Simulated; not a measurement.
# Co2, PBE: a self-consistent calculation at fixed positions

Program: an electronic-structure code (development build), plane waves with its own PAW datasets. The cell is a known structure type with other elements put in, at an estimated volume. It was generated, and needn't be a real material.

## Input

Lengths are in Å, energies in eV and positions fractional. Keys for the starting density, mixing and convergence are left out.

```yaml
crystal:
  lattice:
    - [1.249864, 2.164826, 0.0]
    - [-1.249864, 2.164826, 0.0]
    - [0.0, 0.0, 3.955792]
  atoms:
    - { symbol: Co, position: [0.33333, 0.33334, 0.25] }
    - { symbol: Co, position: [0.66666, 0.66667, 0.75] }
kpoints:
  mp_grid: { grid: [8, 8, 5], shift: [0.0, 0.0, 0.5] }
magnetization:
  spin_polarized: false
scf:
  occupations: { method: fermi_dirac }
  lower_state_search: "off"
hamiltonian:
  pseudopotentials: { kind: paw }
  xc: pbe
basis:
  ecutwfc: 420
```

## Result

- Free energy: -10251.9304 eV per cell, -5125.9652 eV per atom (its zero depends on the PAW datasets)
- Energy extrapolated to zero smearing: -10251.8335 eV per cell
- Valence electrons: 34
- k-points at the start of the run: 30
- Spin: not polarised

Electrons near each atom are the smooth valence density's integral over a sphere (radii in Å: Co 1.39). The spheres may overlap, only waves up to 11 Å⁻¹ are summed, and the values aren't ionic charges.

| Atom | Electrons |
|---|---|
| Co 1 | 17.10 |
| Co 2 | 17.10 |

Long-wave Fourier components of the smooth valence density, as its integral over the cell times exp(-iG·r), in electrons:

| h k l | d, Å | Re | Im |
|---|---|---|---|
| 0 1 0 | 2.165 | -10.2 | 0.00 |
| 1 0 0 | 2.165 | -10.2 | 0.00 |
| 1 1 0 | 2.165 | -10.2 | 0.00 |
| 0 0 2 | 1.978 | -18.8 | 0.00 |
| 1 0 1 | 1.899 | -15.7 | 0.00 |
| 1 0 -1 | 1.899 | 15.7 | 0.00 |
| 1 1 1 | 1.899 | 15.7 | 0.00 |
| 1 1 -1 | 1.899 | -15.7 | 0.00 |
| 0 1 1 | 1.899 | -15.7 | 0.00 |
| 0 1 -1 | 1.899 | 15.7 | 0.00 |
| 0 1 2 | 1.460 | 6.83 | 0.00 |
| 0 1 -2 | 1.460 | 6.83 | 0.00 |
| 1 0 2 | 1.460 | 6.83 | 0.00 |
| 1 0 -2 | 1.460 | 6.83 | 0.00 |

This state isn't known to be the ground state.
